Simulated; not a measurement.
# Ge2Br2S8Li4, a composed functional: a self-consistent calculation at fixed positions

Program: an electronic-structure code (development build), plane waves with its own PAW datasets. The cell is a known structure type with other elements put in, then strained and with its atoms displaced. It was generated, and needn't be a real material.

## Input

Lengths are in Å, energies in eV and positions fractional. Keys for the starting density, mixing and convergence are left out.

```yaml
crystal:
  lattice:
    - [6.207174, -0.152538, -0.033346]
    - [-0.160198, 6.693359, -0.103486]
    - [-0.137592, -0.121825, 7.953076]
  atoms:
    - { symbol: Ge, position: [0.808916, 0.31122, 0.042678] }
    - { symbol: Ge, position: [0.336603, 0.683035, 0.540717] }
    - { symbol: Br, position: [0.320078, 0.171971, 0.763556] }
    - { symbol: Br, position: [0.834863, 0.825926, 0.244626] }
    - { symbol: S, position: [0.197125, 0.332159, 0.047975] }
    - { symbol: S, position: [0.707179, 0.636514, 0.508232] }
    - { symbol: S, position: [0.685504, 0.159796, 0.788406] }
    - { symbol: S, position: [0.15872, 0.834862, 0.268604] }
    - { symbol: S, position: [0.679989, 0.651395, 0.995451] }
    - { symbol: S, position: [0.184719, 0.381669, 0.503746] }
    - { symbol: S, position: [0.661795, 0.165595, 0.259401] }
    - { symbol: S, position: [0.224714, 0.873956, 0.766121] }
    - { symbol: Li, position: [0.38081, 0.154948, 0.3093] }
    - { symbol: Li, position: [0.841033, 0.827062, 0.793128] }
    - { symbol: Li, position: [0.275729, 0.673188, 0.981483] }
    - { symbol: Li, position: [0.815827, 0.329983, 0.508399] }
kpoints:
  mp_grid: { grid: [3, 3, 3], shift: [0.5, 0.0, 0.5] }
magnetization:
  spin_polarized: false
scf:
  occupations: { method: fermi_dirac }
  lower_state_search: "off"
hamiltonian:
  pseudopotentials: { kind: paw }
  xc:
    exchange: { pbe: { weight: 1.0, kappa: 0.729, mu: 0.1653 } }
    correlation: pbe
basis:
  ecutwfc: 420
```

## Result

- Free energy: -21981.1787 eV per cell, -1373.8237 eV per atom (its zero depends on the PAW datasets)
- Energy extrapolated to zero smearing: -21981.0632 eV per cell
- Valence electrons: 102
- k-points at the start of the run: 14
- Spin: not polarised

Electrons near each atom are the smooth valence density's integral over a sphere (radii in Å: Ge 1.40, Br 1.40, S 1.32, Li 1.40). The spheres may overlap, only waves up to 11 Å⁻¹ are summed, and the values aren't ionic charges.

| Atom | Electrons |
|---|---|
| Ge 1 | 12.98 |
| Ge 2 | 13.03 |
| Br 3 | 6.38 |
| Br 4 | 6.41 |
| S 5 | 5.23 |
| S 6 | 5.29 |
| S 7 | 5.36 |
| S 8 | 5.49 |
| S 9 | 5.28 |
| S 10 | 5.35 |
| S 11 | 5.54 |
| S 12 | 5.60 |
| Li 13 | 3.59 |
| Li 14 | 2.92 |
| Li 15 | 2.92 |
| Li 16 | 3.09 |

Long-wave Fourier components of the smooth valence density, as its integral over the cell times exp(-iG·r), in electrons:

| h k l | d, Å | Re | Im |
|---|---|---|---|
| 0 0 1 | 7.949 | 1.01 | -0.92 |
| 0 1 0 | 6.685 | -5.73 | -0.66 |
| 1 0 0 | 6.200 | -2.31 | 0.79 |
| 0 1 -1 | 5.197 | 4.58 | -18.2 |
| 0 1 1 | 5.039 | 0.70 | -16.2 |
| 1 0 -1 | 4.946 | -1.65 | 23.2 |
| 1 0 1 | 4.833 | 17.4 | 11.3 |
| 1 -1 0 | 4.661 | -12.6 | 2.15 |
| 1 1 0 | 4.439 | 12.4 | -4.05 |
| 1 -1 1 | 4.028 | -4.00 | -6.20 |
| 1 -1 -1 | 4.014 | -1.12 | -6.94 |
| 0 0 2 | 3.975 | 11.8 | -6.45 |
| 1 1 -1 | 3.939 | -5.53 | -4.22 |
| 1 1 1 | 3.814 | 2.00 | -3.33 |

This state isn't known to be the ground state.
